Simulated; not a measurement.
# LiGeNi2, r2SCAN +U with spin-orbit coupling: a self-consistent calculation at fixed positions

Program: an electronic-structure code (development build), plane waves with its own PAW datasets. The cell is a known structure type with other elements put in, at an estimated volume. It was generated, and needn't be a real material.

## Input

Lengths are in Å, energies in eV and positions fractional. Keys for the starting density, mixing and convergence are left out.

```yaml
crystal:
  lattice:
    - [0.0, 2.886461, 2.886461]
    - [2.886461, 0.0, 2.886461]
    - [2.886461, 2.886461, 0.0]
  atoms:
    - { symbol: Li, position: [0.5, 0.5, 0.5] }
    - { symbol: Ge, position: [0.0, 0.0, 0.0] }
    - { symbol: Ni, position: [0.25, 0.25, 0.25], spin: 2, spin_axis: [0.0, 0.70711, 0.70711] }
    - { symbol: Ni, position: [0.75, 0.75, 0.75], spin: 2, spin_axis: [0.0, 0.70711, 0.70711] }
kpoints:
  mp_grid: { grid: [5, 5, 5], shift: [0.0, 0.0, 0.0] }
magnetization:
  noncollinear: true
  spin_orbit: true
scf:
  occupations: { method: fermi_dirac, width: 0.0705 }
hamiltonian:
  pseudopotentials: { kind: paw_fr }
  xc: r2scan
  hubbard:
    projectors: all-electron-ortho-atomic
    sites: [{ species: Ni, l: d, u_eff: 2.35 }]
basis:
  ecutwfc: 500
```

## Result

- Free energy: -16191.9436 eV per cell, -4047.9859 eV per atom (its zero depends on the PAW datasets)
- Energy extrapolated to zero smearing: -16191.9265 eV per cell
- Valence electrons: 53
- k-points at the start of the run: 27
- Spin: spinor wavefunctions
- Total spin moment of the cell: about (0.0, 0.8, 0.8) μB

Electrons near each atom are the smooth valence density's integral over a sphere (radii in Å: Li 1.40, Ge 1.40, Ni 1.38). The spheres may overlap, only waves up to 11 Å⁻¹ are summed, and the values aren't ionic charges. The spin moments are the program's own, under a smooth weight round each atom that overlaps its neighbours', so an atom can show some of a neighbour's spin and they needn't add up to the total.

| Atom | Electrons | Spin moment (x, y, z), μB |
|---|---|---|
| Li 1 | 3.14 | 0.00, -0.01, -0.01 |
| Ge 2 | 13.13 | 0.00, 0.02, 0.02 |
| Ni 3 | 17.61 | 0.00, 0.38, 0.38 |
| Ni 4 | 17.61 | 0.00, 0.38, 0.38 |

Eigenvalues of the Hubbard occupation matrices (spin and orbital together):

- Ni 3 3d: 0.72 0.72 0.93 0.93 0.93 0.94 0.94 0.94 0.96 0.96
- Ni 4 3d: 0.72 0.72 0.93 0.93 0.93 0.94 0.94 0.94 0.96 0.96

Long-wave Fourier components of the smooth valence density, as its integral over the cell times exp(-iG·r), in electrons:

| h k l | d, Å | Re | Im |
|---|---|---|---|
| 0 0 1 | 3.333 | 8.21 | 0.00 |
| 0 1 0 | 3.333 | 8.21 | 0.00 |
| 1 0 0 | 3.333 | 8.21 | 0.00 |
| 1 1 1 | 3.333 | 8.21 | 0.00 |
| 0 1 1 | 2.886 | -15.5 | 0.00 |
| 1 0 1 | 2.886 | -15.5 | 0.00 |
| 1 1 0 | 2.886 | -15.5 | 0.00 |
| 0 1 -1 | 2.041 | 30.2 | 0.00 |
| 1 0 -1 | 2.041 | 30.2 | 0.00 |
| 1 1 2 | 2.041 | 30.2 | 0.00 |
| 1 -1 0 | 2.041 | 30.2 | 0.00 |
| 1 2 1 | 2.041 | 30.2 | 0.00 |
| 2 1 1 | 2.041 | 30.2 | 0.00 |
| 0 1 2 | 1.741 | 5.08 | 0.00 |

This state isn't known to be the ground state.
